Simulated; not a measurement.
# Cu2AsSiMg2, HSE06: a self-consistent calculation at fixed positions

Program: an electronic-structure code (development build), plane waves with its own PAW datasets. The cell is a crystal's, with a point defect. It was generated, and needn't be a real material.

## Input

Lengths are in Å, energies in eV and positions fractional. Keys for the starting density, mixing and convergence are left out.

```yaml
crystal:
  lattice:
    - [4.006421, 0.050607, -0.001466]
    - [0.050607, 3.998647, -0.035566]
    - [-0.002309, -0.056012, 6.172078]
  atoms:
    - { symbol: Cu, position: [0.016298, 0.022488, 0.987214], spin: 1.0 }
    - { symbol: Cu, position: [0.483236, 0.527316, 0.00349], spin: 1.0 }
    - { symbol: As, position: [0.502694, 0.984393, 0.661982] }
    - { symbol: Si, position: [0.99559, 0.51005, 0.326085] }
    - { symbol: Mg, position: [0.483889, 0.993244, 0.234184] }
    - { symbol: Mg, position: [0.991636, 0.537625, 0.734817] }
kpoints:
  mp_grid: { grid: [3, 3, 2], shift: [0, 0, 0] }
magnetization:
  spin_polarized: true
scf:
  occupations: { method: fermi_dirac }
hamiltonian:
  pseudopotentials: { kind: paw }
  xc: hse06
basis:
  ecutwfc: 420
```

## Result

The hybrid ran on the mesh above. Its free energy and density were then corrected to a 5×5×3 mesh, by adding the change that a PBE run showed between the two meshes.

- Free energy: -22589.3760 eV per cell, -3764.8960 eV per atom (its zero depends on the PAW datasets)
- Valence electrons: 77
- k-points at the start of the run: 10
- Spin: collinear, with every site's spin moment under 0.01 μB

Electrons near each atom are the smooth valence density's integral over a sphere (radii in Å: Cu 1.40, As 1.40, Si 1.40, Mg 1.40). The spheres may overlap, only waves up to 11 Å⁻¹ are summed, and the values aren't ionic charges.

| Atom | Electrons |
|---|---|
| Cu 1 | 18.53 |
| Cu 2 | 18.54 |
| As 3 | 13.97 |
| Si 4 | 3.02 |
| Mg 5 | 9.25 |
| Mg 6 | 9.21 |

Long-wave Fourier components of the smooth valence density, as its integral over the cell times exp(-iG·r), in electrons:

| h k l | d, Å | Re | Im |
|---|---|---|---|
| 0 0 1 | 6.171 | 26.9 | 9.84 |
| 1 0 0 | 4.005 | -9.79 | -3.52 |
| 0 1 0 | 3.997 | 10.1 | 4.00 |
| 0 1 -1 | 3.383 | -1.51 | 2.39 |
| 1 0 -1 | 3.360 | 4.71 | -9.31 |
| 1 0 1 | 3.359 | 2.34 | 2.48 |
| 0 1 1 | 3.328 | -5.51 | -2.93 |
| 0 0 2 | 3.086 | 10.1 | -9.42 |
| 1 1 0 | 2.866 | 3.92 | -4.89 |
| 1 -1 0 | 2.794 | 4.06 | 3.08 |
| 1 1 -1 | 2.612 | 33.1 | 2.36 |
| 1 1 1 | 2.586 | 30.3 | -10.4 |
| 1 -1 1 | 2.557 | 31.8 | -2.20 |
| 1 -1 -1 | 2.534 | 30.4 | 9.82 |

This state isn't known to be the ground state.
